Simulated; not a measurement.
# Pb3Lu, a composed functional: a self-consistent calculation at fixed positions

Program: an electronic-structure code (development build), plane waves with its own PAW datasets. The cell is a known structure type with other elements put in, at an estimated volume. It was generated, and needn't be a real material.

## Input

Lengths are in Å, energies in eV and positions fractional. Keys for the starting density, mixing and convergence are left out.

```yaml
crystal:
  lattice:
    - [4.771207, 0.0, 0.0]
    - [0.0, 4.771207, 0.0]
    - [0.0, 0.0, 4.771207]
  atoms:
    - { symbol: Pb, position: [0.0, 0.5, 0.5] }
    - { symbol: Pb, position: [0.5, 0.0, 0.5] }
    - { symbol: Pb, position: [0.5, 0.5, 0.0] }
    - { symbol: Lu, position: [0.0, 0.0, 0.0] }
kpoints:
  mp_grid: { grid: [4, 4, 4], shift: [0.0, 0.0, 0.0] }
magnetization:
  spin_polarized: false
scf:
  occupations: { method: cold, width: 0.1057 }
  lower_state_search: "off"
hamiltonian:
  pseudopotentials: { kind: paw }
  xc: { exchange: r2scan, correlation: pbesol }
basis:
  ecutwfc: 500
```

## Result

- Free energy: -50562.5126 eV per cell, -12640.6282 eV per atom (its zero depends on the PAW datasets)
- Energy extrapolated to zero smearing: -50562.5109 eV per cell
- Valence electrons: 67
- k-points at the start of the run: 10
- Spin: not polarised

Electrons near each atom are the smooth valence density's integral over a sphere (radii in Å: Pb 1.40, Lu 1.40). The spheres may overlap, only waves up to 11 Å⁻¹ are summed, and the values aren't ionic charges.

| Atom | Electrons |
|---|---|
| Pb 1 | 12.10 |
| Pb 2 | 12.10 |
| Pb 3 | 12.10 |
| Lu 4 | 22.74 |

Long-wave Fourier components of the smooth valence density, as its integral over the cell times exp(-iG·r), in electrons:

| h k l | d, Å | Re | Im |
|---|---|---|---|
| 0 0 1 | 4.771 | 10.3 | 0.00 |
| 0 1 0 | 4.771 | 10.3 | 0.00 |
| 1 0 0 | 4.771 | 10.3 | 0.00 |
| 0 1 1 | 3.374 | 9.73 | 0.00 |
| 0 1 -1 | 3.374 | 9.73 | 0.00 |
| 1 0 1 | 3.374 | 9.73 | 0.00 |
| 1 0 -1 | 3.374 | 9.73 | 0.00 |
| 1 1 0 | 3.374 | 9.73 | 0.00 |
| 1 -1 0 | 3.374 | 9.73 | 0.00 |
| 1 1 1 | 2.755 | 36.7 | 0.00 |
| 1 1 -1 | 2.755 | 36.7 | 0.00 |
| 1 -1 1 | 2.755 | 36.7 | 0.00 |
| 1 -1 -1 | 2.755 | 36.7 | 0.00 |
| 0 0 2 | 2.386 | 31.6 | 0.00 |

This state isn't known to be the ground state.
